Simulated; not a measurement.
# Y2Ni4, r2SCAN +U with spin-orbit coupling: a self-consistent calculation at fixed positions

Program: an electronic-structure code (development build), plane waves with its own PAW datasets. The cell matches entry 1538213 of the Crystallography Open Database, at 0.980 times its volume per atom.

## Input

Lengths are in Å, energies in eV and positions fractional. Keys for the starting density, mixing and convergence are left out.

```yaml
crystal:
  lattice:
    - [0.0, 3.566273, 3.566273]
    - [3.566273, 0.0, 3.566273]
    - [3.566273, 3.566273, 0.0]
  atoms:
    - { symbol: "Y", position: [0.0, 0.0, 0.0] }
    - { symbol: "Y", position: [0.25, 0.25, 0.25] }
    - { symbol: Ni, position: [0.625, 0.625, 0.625], spin: 2, spin_axis: [0.70711, 0.70711, 0.0] }
    - { symbol: Ni, position: [0.125, 0.625, 0.625], spin: 2, spin_axis: [0.70711, 0.70711, 0.0] }
    - { symbol: Ni, position: [0.625, 0.625, 0.125], spin: 2, spin_axis: [0.70711, 0.70711, 0.0] }
    - { symbol: Ni, position: [0.625, 0.125, 0.625], spin: 2, spin_axis: [0.70711, 0.70711, 0.0] }
kpoints:
  mp_grid: { grid: [5, 5, 5], shift: [0.0, 0.0, 0.0] }
magnetization:
  noncollinear: true
  spin_orbit: true
scf:
  occupations: { method: fermi_dirac }
hamiltonian:
  pseudopotentials: { kind: paw_fr }
  xc: r2scan
  hubbard:
    projectors: all-electron-ortho-atomic
    sites: [{ species: Ni, l: d, u: 4.91, j: 0.47 }]
basis:
  ecutwfc: 500
```

## Result

- Free energy: -31079.2021 eV per cell, -5179.8670 eV per atom (its zero depends on the PAW datasets)
- Energy extrapolated to zero smearing: -31079.1349 eV per cell
- Valence electrons: 94
- k-points at the start of the run: 27
- Spin: spinor wavefunctions
- Total spin moment of the cell: about (2.0, 2.0, 0.0) μB

Electrons near each atom are the smooth valence density's integral over a sphere (radii in Å: Y 1.40, Ni 1.38). The spheres may overlap, only waves up to 11 Å⁻¹ are summed, and the values aren't ionic charges. The spin moments are the program's own, under a smooth weight round each atom that overlaps its neighbours', so an atom can show some of a neighbour's spin and they needn't add up to the total.

| Atom | Electrons | Spin moment (x, y, z), μB |
|---|---|---|
| Y 1 | 9.05 | -0.08, -0.08, 0.00 |
| Y 2 | 9.05 | -0.08, -0.08, 0.00 |
| Ni 3 | 17.83 | 0.60, 0.60, 0.00 |
| Ni 4 | 17.83 | 0.60, 0.60, 0.00 |
| Ni 5 | 17.83 | 0.60, 0.60, 0.00 |
| Ni 6 | 17.83 | 0.60, 0.60, 0.00 |

Eigenvalues of the Hubbard occupation matrices (spin and orbital together):

- Ni 3 3d: 0.17 0.91 0.92 0.95 0.95 0.96 0.96 0.96 0.97 0.98
- Ni 4 3d: 0.17 0.91 0.92 0.95 0.95 0.96 0.96 0.96 0.97 0.98
- Ni 5 3d: 0.17 0.91 0.92 0.95 0.95 0.96 0.96 0.96 0.97 0.98
- Ni 6 3d: 0.17 0.91 0.92 0.95 0.95 0.96 0.96 0.96 0.97 0.98

Long-wave Fourier components of the smooth valence density, as its integral over the cell times exp(-iG·r), in electrons:

| h k l | d, Å | Re | Im |
|---|---|---|---|
| 0 0 1 | 4.118 | -14.7 | 14.7 |
| 0 1 0 | 4.118 | -14.7 | 14.7 |
| 1 0 0 | 4.118 | -14.7 | 14.7 |
| 1 1 1 | 4.118 | -14.7 | -14.7 |
| 0 1 -1 | 2.522 | 8.28 | 0.00 |
| 1 0 -1 | 2.522 | 8.28 | 0.00 |
| 1 1 2 | 2.522 | 8.25 | 0.00 |
| 1 2 1 | 2.522 | 8.28 | 0.00 |
| 1 -1 0 | 2.522 | 8.25 | 0.00 |
| 2 1 1 | 2.522 | 8.28 | 0.00 |
| 0 1 2 | 2.151 | 19.0 | 19.0 |
| 0 2 1 | 2.151 | 19.0 | 19.0 |
| 1 0 2 | 2.151 | 19.0 | 19.0 |
| 1 1 -1 | 2.151 | 19.1 | -19.1 |

This state isn't known to be the ground state.
